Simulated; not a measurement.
# Hg4SAlO8, PBEsol: a self-consistent calculation at fixed positions

Program: an electronic-structure code (development build), plane waves with its own PAW datasets. The cell is a crystal's, with a point defect. It was generated, and needn't be a real material.

## Input

Lengths are in Å, energies in eV and positions fractional. Keys for the starting density, mixing and convergence are left out.

```yaml
crystal:
  lattice:
    - [6.499719, 0.048993, -0.108103]
    - [0.034568, 4.250211, 0.146212]
    - [-0.399943, 0.27392, 8.451038]
  atoms:
    - { symbol: Hg, position: [0.194391, 0.054159, 0.981915] }
    - { symbol: Hg, position: [0.805733, 0.055468, 0.51581] }
    - { symbol: Hg, position: [0.814351, 0.930082, 0.023828] }
    - { symbol: Hg, position: [0.187183, 0.947691, 0.476997] }
    - { symbol: S, position: [0.497209, 0.558938, 0.24879] }
    - { symbol: Al, position: [0.492997, 0.431109, 0.75007] }
    - { symbol: O, position: [0.696375, 0.392161, 0.254645] }
    - { symbol: O, position: [0.3088, 0.388387, 0.241047] }
    - { symbol: O, position: [0.308161, 0.611722, 0.741643] }
    - { symbol: O, position: [0.690814, 0.609616, 0.758506] }
    - { symbol: O, position: [0.50548, 0.770149, 0.109126] }
    - { symbol: O, position: [0.497957, 0.773179, 0.395044] }
    - { symbol: O, position: [0.494254, 0.234903, 0.895989] }
    - { symbol: O, position: [0.517427, 0.229782, 0.603246] }
kpoints:
  mp_grid: { grid: [3, 4, 2], shift: [0.0, 0.0, 0.0] }
magnetization:
  spin_polarized: false
scf:
  occupations: { method: fermi_dirac }
  lower_state_search: "off"
hamiltonian:
  pseudopotentials: { kind: paw }
  xc: pbesol
basis:
  ecutwfc: 420
```

## Result

- Free energy: -60551.4657 eV per cell, -4325.1047 eV per atom (its zero depends on the PAW datasets)
- Energy extrapolated to zero smearing: -60551.2797 eV per cell
- Valence electrons: 137
- k-points at the start of the run: 14
- Spin: not polarised

Electrons near each atom are the smooth valence density's integral over a sphere (radii in Å: Hg 1.40, S 1.32, Al 1.40, O 0.95). The spheres may overlap, only waves up to 11 Å⁻¹ are summed, and the values aren't ionic charges.

| Atom | Electrons |
|---|---|
| Hg 1 | 18.46 |
| Hg 2 | 18.48 |
| Hg 3 | 18.45 |
| Hg 4 | 18.45 |
| S 5 | 10.21 |
| Al 6 | 9.59 |
| O 7 | 5.90 |
| O 8 | 5.94 |
| O 9 | 5.68 |
| O 10 | 5.59 |
| O 11 | 5.98 |
| O 12 | 5.76 |
| O 13 | 5.72 |
| O 14 | 5.63 |

Long-wave Fourier components of the smooth valence density, as its integral over the cell times exp(-iG·r), in electrons:

| h k l | d, Å | Re | Im |
|---|---|---|---|
| 0 0 1 | 8.429 | 0.04 | -4.37 |
| 1 0 0 | 6.486 | -11.3 | 0.34 |
| 1 0 -1 | 5.309 | -0.13 | -2.93 |
| 1 0 1 | 4.987 | 0.34 | 0.68 |
| 0 1 0 | 4.243 | 39.8 | 1.90 |
| 0 0 2 | 4.214 | 39.1 | -0.07 |
| 0 1 1 | 3.897 | 2.66 | 2.20 |
| 0 1 -1 | 3.691 | -4.33 | 0.70 |
| 1 0 -2 | 3.643 | 14.1 | -0.02 |
| 1 1 0 | 3.583 | 25.1 | -0.41 |
| 1 -1 0 | 3.519 | 26.6 | -0.78 |
| 1 0 2 | 3.434 | 37.3 | 0.32 |
| 1 -1 -1 | 3.358 | 11.4 | 0.70 |
| 1 1 1 | 3.322 | -26.3 | -1.81 |

This state isn't known to be the ground state.
